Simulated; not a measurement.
# ScH2B4Ag2, r2SCAN: a self-consistent calculation at fixed positions

Program: an electronic-structure code (development build), plane waves with its own PAW datasets. The cell is a stack of two films. It was generated, and needn't be a real material.

## Input

Lengths are in Å, energies in eV and positions fractional. Keys for the starting density, mixing and convergence are left out.

```yaml
crystal:
  lattice:
    - [3.283008, 0.032839, -0.031441]
    - [-1.613062, 2.813291, 0.018408]
    - [-0.098636, 0.009738, 10.513577]
  atoms:
    - { symbol: Sc, position: [0.928668, 0.651683, 0.178557] }
    - { symbol: H, position: [0.207112, 0.2003, 0.209386] }
    - { symbol: H, position: [0.440417, 0.854811, 0.069559] }
    - { symbol: B, position: [0.338166, 0.89491, 0.565916] }
    - { symbol: B, position: [0.3123, 0.858418, 0.824084] }
    - { symbol: B, position: [0.033729, 0.258818, 0.577474] }
    - { symbol: B, position: [0.066423, 0.158139, 0.879534] }
    - { symbol: Ag, position: [0.666409, 0.591499, 0.444955] }
    - { symbol: Ag, position: [0.658077, 0.544487, 0.716136] }
kpoints:
  mp_grid: { grid: [6, 6, 2], shift: [0.0, 0.5, 0.5] }
magnetization:
  spin_polarized: false
scf:
  occupations: { method: fermi_dirac }
  lower_state_search: "off"
hamiltonian:
  pseudopotentials: { kind: paw }
  xc: r2scan
basis:
  ecutwfc: 500
```

## Result

- Free energy: -17999.4494 eV per cell, -1999.9388 eV per atom (its zero depends on the PAW datasets)
- Energy extrapolated to zero smearing: -17999.4018 eV per cell
- Valence electrons: 63
- k-points at the start of the run: 36
- Spin: not polarised

Electrons near each atom are the smooth valence density's integral over a sphere (radii in Å: Sc 1.40, H 0.66, B 1.15, Ag 1.40). The spheres may overlap, only waves up to 11 Å⁻¹ are summed, and the values aren't ionic charges.

| Atom | Electrons |
|---|---|
| Sc 1 | 9.70 |
| H 2 | 0.79 |
| H 3 | 0.65 |
| B 4 | 3.11 |
| B 5 | 3.02 |
| B 6 | 3.10 |
| B 7 | 2.68 |
| Ag 8 | 18.40 |
| Ag 9 | 18.65 |

Long-wave Fourier components of the smooth valence density, as its integral over the cell times exp(-iG·r), in electrons:

| h k l | d, Å | Re | Im |
|---|---|---|---|
| 0 0 1 | 10.512 | -17.2 | 7.86 |
| 0 0 2 | 5.256 | -6.34 | -3.75 |
| 0 0 3 | 3.504 | -9.65 | -17.4 |
| 1 0 0 | 2.864 | -6.62 | 19.2 |
| 0 1 0 | 2.829 | -22.1 | 14.1 |
| 1 -1 0 | 2.815 | 17.8 | -17.8 |
| 1 0 -1 | 2.774 | 11.6 | -2.50 |
| 1 0 1 | 2.753 | 5.86 | -19.0 |
| 0 1 1 | 2.733 | 13.5 | -7.92 |
| 1 -1 -1 | 2.731 | -11.8 | -0.78 |
| 0 1 -1 | 2.731 | 7.73 | -0.54 |
| 1 -1 1 | 2.707 | -11.1 | 8.85 |
| 0 0 4 | 2.628 | 6.54 | 22.1 |
| 1 0 -2 | 2.531 | -1.21 | 1.98 |

This state isn't known to be the ground state.
